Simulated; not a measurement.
# Pd4Gd2, r2SCAN: a self-consistent calculation at fixed positions

Program: an electronic-structure code (development build), plane waves with its own PAW datasets. The cell is strained, with displaced atoms. It was generated, and needn't be a real material.

## Input

Lengths are in Å, energies in eV and positions fractional. Keys for the starting density, mixing and convergence are left out.

```yaml
crystal:
  lattice:
    - [-1.977124, 1.981713, 5.151121]
    - [4.130241, 0.137595, 0.015896]
    - [2.252314, 6.172928, -5.131499]
  atoms:
    - { symbol: Pd, position: [0.076754, 0.191372, 0.614273] }
    - { symbol: Pd, position: [0.623351, 0.250927, 0.100768] }
    - { symbol: Pd, position: [0.360091, 0.704967, 0.878373] }
    - { symbol: Pd, position: [0.917957, 0.701137, 0.407259] }
    - { symbol: Gd, position: [0.030825, 0.05496, 0.012269] }
    - { symbol: Gd, position: [0.488319, 0.970664, 0.478749] }
kpoints:
  mp_grid: { grid: [4, 5, 3], shift: [0.0, 0.0, 0.5] }
magnetization:
  spin_polarized: false
scf:
  occupations: { method: fermi_dirac }
  lower_state_search: standard
hamiltonian:
  pseudopotentials: { kind: paw }
  xc: r2scan
basis:
  ecutwfc: 500
```

## Result

- Free energy: -46620.1365 eV per cell, -7770.0228 eV per atom (its zero depends on the PAW datasets)
- Energy extrapolated to zero smearing: -46619.9607 eV per cell
- Valence electrons: 108
- k-points at the start of the run: 31
- Spin: not polarised

Electrons near each atom are the smooth valence density's integral over a sphere (radii in Å: Pd 1.40, Gd 1.40). The spheres may overlap, only waves up to 11 Å⁻¹ are summed, and the values aren't ionic charges.

| Atom | Electrons |
|---|---|
| Pd 1 | 17.20 |
| Pd 2 | 17.12 |
| Pd 3 | 17.13 |
| Pd 4 | 17.19 |
| Gd 5 | 15.72 |
| Gd 6 | 15.71 |

Long-wave Fourier components of the smooth valence density, as its integral over the cell times exp(-iG·r), in electrons:

| h k l | d, Å | Re | Im |
|---|---|---|---|
| 0 0 1 | 7.561 | -0.88 | 0.10 |
| 1 0 0 | 5.263 | 6.09 | -4.49 |
| 1 0 -1 | 5.154 | -32.6 | -4.75 |
| 0 1 0 | 3.838 | 21.0 | -2.20 |
| 1 -1 -1 | 3.819 | 27.9 | -1.10 |
| 1 0 1 | 3.792 | 11.7 | -0.35 |
| 0 0 2 | 3.780 | 36.1 | 1.00 |
| 0 1 1 | 3.725 | -5.14 | -8.85 |
| 1 0 -2 | 3.672 | -3.93 | 6.37 |
| 1 -1 0 | 3.527 | -3.99 | 0.37 |
| 1 -1 -2 | 3.301 | -0.89 | 7.35 |
| 0 1 -1 | 3.183 | -1.77 | -8.57 |
| 0 1 2 | 2.999 | -25.4 | -11.2 |
| 1 -1 1 | 2.804 | -20.4 | 9.18 |

This state isn't known to be the ground state.
